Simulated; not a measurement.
# Co4Er4Ge4, a composed functional: a self-consistent calculation at fixed positions

Program: an electronic-structure code (development build), plane waves with its own PAW datasets. The cell is a known structure type with other elements put in, then strained and with its atoms displaced. It was generated, and needn't be a real material.

## Input

Lengths are in Å, energies in eV and positions fractional. Keys for the starting density, mixing and convergence are left out.

```yaml
crystal:
  lattice:
    - [6.981506, -0.023036, -0.008131]
    - [-0.01436, 4.379198, -0.033234]
    - [-0.008504, -0.055757, 7.328452]
  atoms:
    - { symbol: Co, position: [0.342226, 0.276719, 0.451698] }
    - { symbol: Co, position: [0.174216, 0.740853, 0.93996] }
    - { symbol: Co, position: [0.842681, 0.264222, 0.046987] }
    - { symbol: Co, position: [0.681232, 0.763691, 0.559036] }
    - { symbol: Er, position: [0.011083, 0.256191, 0.701815] }
    - { symbol: Er, position: [0.470091, 0.761412, 0.203135] }
    - { symbol: Er, position: [0.530244, 0.296232, 0.827854] }
    - { symbol: Er, position: [0.046112, 0.750372, 0.309454] }
    - { symbol: Ge, position: [0.206397, 0.288148, 0.114127] }
    - { symbol: Ge, position: [0.26628, 0.747687, 0.623229] }
    - { symbol: Ge, position: [0.701633, 0.281105, 0.381434] }
    - { symbol: Ge, position: [0.795056, 0.769697, 0.887961] }
kpoints:
  mp_grid: { grid: [3, 4, 3], shift: [0.5, 0.0, 0.5] }
magnetization:
  spin_polarized: false
scf:
  occupations: { method: fermi_dirac }
  lower_state_search: "off"
hamiltonian:
  pseudopotentials: { kind: paw }
  xc: { exchange: { b88: 0.65, rpbe: 0.35 }, correlation: lyp }
basis:
  ecutwfc: 420
```

## Result

- Free energy: -86157.9174 eV per cell, -7179.8265 eV per atom (its zero depends on the PAW datasets)
- Energy extrapolated to zero smearing: -86156.7550 eV per cell
- Valence electrons: 212
- k-points at the start of the run: 19
- Spin: not polarised

Electrons near each atom are the smooth valence density's integral over a sphere (radii in Å: Co 1.39, Er 1.40, Ge 1.40). The spheres may overlap, only waves up to 11 Å⁻¹ are summed, and the values aren't ionic charges.

| Atom | Electrons |
|---|---|
| Co 1 | 16.63 |
| Co 2 | 16.72 |
| Co 3 | 16.69 |
| Co 4 | 16.51 |
| Er 5 | 20.10 |
| Er 6 | 20.12 |
| Er 7 | 20.10 |
| Er 8 | 20.12 |
| Ge 9 | 13.22 |
| Ge 10 | 13.16 |
| Ge 11 | 13.06 |
| Ge 12 | 13.17 |

Long-wave Fourier components of the smooth valence density, as its integral over the cell times exp(-iG·r), in electrons:

| h k l | d, Å | Re | Im |
|---|---|---|---|
| 0 0 1 | 7.328 | 2.81 | 1.40 |
| 1 0 0 | 6.981 | 2.43 | -7.37 |
| 1 0 -1 | 5.061 | 20.3 | -2.41 |
| 1 0 1 | 5.049 | 1.86 | 6.45 |
| 0 1 0 | 4.379 | -11.6 | 1.38 |
| 0 1 -1 | 3.784 | -15.6 | -2.78 |
| 0 1 1 | 3.734 | 11.9 | -4.48 |
| 1 -1 0 | 3.721 | -7.02 | 2.16 |
| 1 1 0 | 3.699 | 12.8 | 4.97 |
| 0 0 2 | 3.664 | -0.65 | 6.54 |
| 2 0 0 | 3.491 | -5.89 | -11.2 |
| 1 -1 1 | 3.333 | -16.2 | 12.1 |
| 1 1 -1 | 3.321 | 15.0 | -1.55 |
| 1 -1 -1 | 3.302 | -14.9 | -5.67 |

This state isn't known to be the ground state.
